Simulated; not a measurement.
# Se2, r2SCAN: a self-consistent calculation at fixed positions

Program: an electronic-structure code (development build), plane waves with its own PAW datasets. The system is an isolated atom, molecule or cluster in a periodic box.

## Input

Lengths are in Å, energies in eV and positions fractional. Keys for the starting density, mixing and convergence are left out.

```yaml
crystal:
  lattice:
    - [11.93499, 0.0, 0.0]
    - [0.0, 8.787155, 0.0]
    - [0.0, 0.0, 11.437869]
  atoms:
    - { symbol: Se, position: [0.83653, 0.133025, 0.953932] }
    - { symbol: Se, position: [0.648679, 0.11572, 0.112815] }
kpoints:
  mp_grid: { grid: [1, 1, 1], shift: [0.0, 0.0, 0.0] }
magnetization:
  spin_polarized: false
scf:
  occupations: { method: methfessel_paxton, width: 0.0274 }
  lower_state_search: "off"
hamiltonian:
  pseudopotentials: { kind: paw }
  xc: r2scan
basis:
  ecutwfc: 500
```

## Result

- Free energy: -10952.0410 eV per cell, -5476.0205 eV per atom (its zero depends on the PAW datasets)
- Energy extrapolated to zero smearing: -10952.0372 eV per cell
- Valence electrons: 32
- k-points at the start of the run: 1
- Spin: not polarised

Electrons near each atom are the smooth valence density's integral over a sphere (radii in Å: Se 1.40). The spheres may overlap, only waves up to 11 Å⁻¹ are summed, and the values aren't ionic charges.

| Atom | Electrons |
|---|---|
| Se 1 | 14.47 |
| Se 2 | 14.47 |

Long-wave Fourier components of the smooth valence density, as its integral over the cell times exp(-iG·r), in electrons:

| h k l | d, Å | Re | Im |
|---|---|---|---|
| 1 0 0 | 11.935 | -1.20 | 25.8 |
| 0 0 1 | 11.438 | 26.6 | -5.66 |
| 0 1 0 | 8.787 | 21.4 | -21.2 |
| 1 0 1 | 8.258 | 4.85 | 29.5 |
| 1 0 -1 | 8.258 | -3.57 | 13.6 |
| 1 1 0 | 7.076 | 15.8 | 17.5 |
| 1 -1 0 | 7.076 | -18.6 | 17.1 |
| 0 1 1 | 6.968 | 14.5 | -22.1 |
| 0 1 -1 | 6.968 | 21.0 | -13.5 |
| 1 1 1 | 6.018 | 22.8 | 16.5 |
| 1 1 -1 | 6.018 | 5.99 | 10.3 |
| 1 -1 1 | 6.018 | -16.5 | 23.1 |
| 1 -1 -1 | 6.018 | -12.6 | 7.46 |
| 2 0 0 | 5.968 | -10.9 | -1.02 |

This state isn't known to be the ground state.
